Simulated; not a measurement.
# Ru3Zr3Ge3, r2SCAN: a self-consistent calculation at fixed positions

Program: an electronic-structure code (development build), plane waves with its own PAW datasets. The cell is a known structure type with other elements put in, then strained and with its atoms displaced. It was generated, and needn't be a real material.

## Input

Lengths are in Å, energies in eV and positions fractional. Keys for the starting density, mixing and convergence are left out.

```yaml
crystal:
  lattice:
    - [3.389353, 5.88855, -0.009121]
    - [-3.414367, 5.902992, 0.006367]
    - [-0.008508, -0.000874, 3.727569]
  atoms:
    - { symbol: Ru, position: [0.23763, 0.776348, 0.013544] }
    - { symbol: Ru, position: [0.742587, 0.019608, 0.017889] }
    - { symbol: Ru, position: [0.994035, 0.247629, 0.009386] }
    - { symbol: Zr, position: [0.586411, 0.442338, 0.505909] }
    - { symbol: Zr, position: [0.423903, 0.006229, 0.50815] }
    - { symbol: Zr, position: [0.005568, 0.576594, 0.531877] }
    - { symbol: Ge, position: [0.006532, 0.001212, 0.527785] }
    - { symbol: Ge, position: [0.341176, 0.31487, 0.010204] }
    - { symbol: Ge, position: [0.679349, 0.642014, 0.016027] }
kpoints:
  mp_grid: { grid: [3, 3, 5], shift: [0.0, 0.5, 0.0] }
magnetization:
  spin_polarized: false
scf:
  occupations: { method: fermi_dirac }
  lower_state_search: "off"
hamiltonian:
  pseudopotentials: { kind: paw }
  xc: r2scan
basis:
  ecutwfc: 500
```

## Result

- Free energy: -43172.5304 eV per cell, -4796.9478 eV per atom (its zero depends on the PAW datasets)
- Energy extrapolated to zero smearing: -43172.4421 eV per cell
- Valence electrons: 126
- k-points at the start of the run: 23
- Spin: not polarised

Electrons near each atom are the smooth valence density's integral over a sphere (radii in Å: Ru 1.40, Zr 1.40, Ge 1.40). The spheres may overlap, only waves up to 11 Å⁻¹ are summed, and the values aren't ionic charges.

| Atom | Electrons |
|---|---|
| Ru 1 | 15.29 |
| Ru 2 | 15.27 |
| Ru 3 | 15.40 |
| Zr 4 | 10.09 |
| Zr 5 | 10.04 |
| Zr 6 | 9.97 |
| Ge 7 | 13.69 |
| Ge 8 | 13.52 |
| Ge 9 | 13.61 |

Long-wave Fourier components of the smooth valence density, as its integral over the cell times exp(-iG·r), in electrons:

| h k l | d, Å | Re | Im |
|---|---|---|---|
| 0 1 0 | 5.904 | 8.00 | -3.08 |
| 1 1 0 | 5.896 | 8.05 | -3.83 |
| 1 0 0 | 5.882 | 7.41 | 1.04 |
| 0 0 1 | 3.728 | 23.3 | -0.71 |
| 1 2 0 | 3.410 | 15.6 | 14.5 |
| 1 -1 0 | 3.402 | 10.4 | 2.74 |
| 2 1 0 | 3.397 | 14.6 | -8.62 |
| 0 1 1 | 3.157 | -3.33 | -2.77 |
| 1 0 -1 | 3.155 | -5.13 | -1.45 |
| 1 1 -1 | 3.151 | -3.24 | -0.78 |
| 1 1 1 | 3.150 | -3.76 | 0.03 |
| 0 1 -1 | 3.147 | -3.04 | -3.43 |
| 1 0 1 | 3.143 | -3.50 | 3.90 |
| 0 2 0 | 2.952 | 4.93 | -3.41 |

This state isn't known to be the ground state.
